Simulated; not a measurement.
# S2LaNa, PBE: a self-consistent calculation at fixed positions

Program: an electronic-structure code (development build), plane waves with its own PAW datasets. The cell is a known structure type with other elements put in, then strained and with its atoms displaced. It was generated, and needn't be a real material.

## Input

Lengths are in Å, energies in eV and positions fractional. Keys for the starting density, mixing and convergence are left out.

```yaml
crystal:
  lattice:
    - [4.025568, 0.012559, 0.016362]
    - [-2.001907, 3.51875, -0.00152]
    - [-1.981117, 1.181913, 6.975668]
  atoms:
    - { symbol: S, position: [0.226254, 0.737595, 0.722421] }
    - { symbol: S, position: [0.776686, 0.225733, 0.289534] }
    - { symbol: La, position: [0.465099, 0.48296, 0.513742] }
    - { symbol: Na, position: [0.99031, 0.989732, 0.988523] }
kpoints:
  mp_grid: { grid: [5, 5, 3], shift: [0.5, 0.0, 0.5] }
magnetization:
  spin_polarized: false
scf:
  occupations: { method: gaussian, width: 0.0175 }
  lower_state_search: "off"
hamiltonian:
  pseudopotentials: { kind: paw }
  xc: pbe
basis:
  ecutwfc: 420
```

## Result

- Free energy: -9547.6468 eV per cell, -2386.9117 eV per atom (its zero depends on the PAW datasets)
- Energy extrapolated to zero smearing: -9547.6468 eV per cell
- Valence electrons: 32
- k-points at the start of the run: 38
- Spin: not polarised

Electrons near each atom are the smooth valence density's integral over a sphere (radii in Å: S 1.32, La 1.40, Na 1.40). The spheres may overlap, only waves up to 11 Å⁻¹ are summed, and the values aren't ionic charges.

| Atom | Electrons |
|---|---|
| S 1 | 5.47 |
| S 2 | 5.41 |
| La 3 | 8.33 |
| Na 4 | 8.19 |

Long-wave Fourier components of the smooth valence density, as its integral over the cell times exp(-iG·r), in electrons:

| h k l | d, Å | Re | Im |
|---|---|---|---|
| 0 0 1 | 6.981 | -2.75 | 1.40 |
| 0 0 2 | 3.491 | 5.78 | 0.60 |
| 0 1 0 | 3.474 | 2.28 | -0.05 |
| 1 0 0 | 3.462 | 3.22 | -0.69 |
| 1 -1 -1 | 3.436 | 2.25 | -1.53 |
| 0 1 1 | 3.345 | 5.33 | 0.56 |
| 1 0 -1 | 3.315 | 5.08 | 1.18 |
| 1 -1 0 | 3.313 | 5.43 | 1.30 |
| 1 0 1 | 2.925 | 15.2 | 1.14 |
| 0 1 -1 | 2.919 | 15.3 | 1.46 |
| 1 -1 -2 | 2.895 | 15.1 | -0.16 |
| 0 1 2 | 2.702 | 4.58 | 1.60 |
| 1 -1 1 | 2.687 | 4.75 | 0.04 |
| 1 0 -2 | 2.676 | 4.45 | -1.72 |

This state isn't known to be the ground state.
